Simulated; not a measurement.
# SrSe, r2SCAN: a self-consistent calculation at fixed positions

Program: an electronic-structure code (development build), plane waves with its own PAW datasets. The cell is a known structure type with other elements put in, then strained and with its atoms displaced. It was generated, and needn't be a real material.

## Input

Lengths are in Å, energies in eV and positions fractional. Keys for the starting density, mixing and convergence are left out.

```yaml
crystal:
  lattice:
    - [-0.001508, 3.076072, 2.976911]
    - [3.137486, -0.055881, 3.031284]
    - [3.123537, 3.116496, -0.041932]
  atoms:
    - { symbol: Sr, position: [0.109668, 0.959847, 0.923081] }
    - { symbol: Se, position: [0.479986, 0.464957, 0.558934] }
kpoints:
  mp_grid: { grid: [5, 5, 5], shift: [0.5, 0.5, 0.5] }
magnetization:
  spin_polarized: false
scf:
  occupations: { method: gaussian, width: 0.0112 }
  lower_state_search: "off"
hamiltonian:
  pseudopotentials: { kind: paw }
  xc: r2scan
basis:
  ecutwfc: 500
```

## Result

- Free energy: -9037.3151 eV per cell, -4518.6576 eV per atom (its zero depends on the PAW datasets)
- Energy extrapolated to zero smearing: -9037.3151 eV per cell
- Valence electrons: 26
- k-points at the start of the run: 63
- Spin: not polarised

Electrons near each atom are the smooth valence density's integral over a sphere (radii in Å: Sr 1.40, Se 1.40). The spheres may overlap, only waves up to 11 Å⁻¹ are summed, and the values aren't ionic charges.

| Atom | Electrons |
|---|---|
| Sr 1 | 8.13 |
| Se 2 | 15.24 |

Long-wave Fourier components of the smooth valence density, as the integral over the cell of the density times exp(-iG·r), in electrons:

| h k l | d, Å | Re | Im |
|---|---|---|---|
| 0 1 0 | 3.619 | -6.55 | -1.28 |
| 0 0 1 | 3.598 | -6.45 | 7.06 |
| 1 0 0 | 3.534 | -7.78 | -5.05 |
| 1 1 1 | 3.532 | -6.62 | 0.56 |
| 0 1 1 | 3.131 | 14.8 | 1.54 |
| 1 0 1 | 3.123 | 15.7 | -3.74 |
| 1 1 0 | 3.024 | 14.6 | 1.81 |
| 1 -1 0 | 2.217 | 10.2 | -3.16 |
| 0 1 -1 | 2.207 | 9.88 | 4.09 |
| 1 1 2 | 2.206 | 10.4 | -1.82 |
| 1 2 1 | 2.179 | 10.9 | 2.47 |
| 1 0 -1 | 2.171 | 8.46 | 1.42 |
| 2 1 1 | 2.139 | 10.4 | -0.77 |
| 1 -1 1 | 1.898 | -4.70 | 2.37 |

This state isn't known to be the ground state.
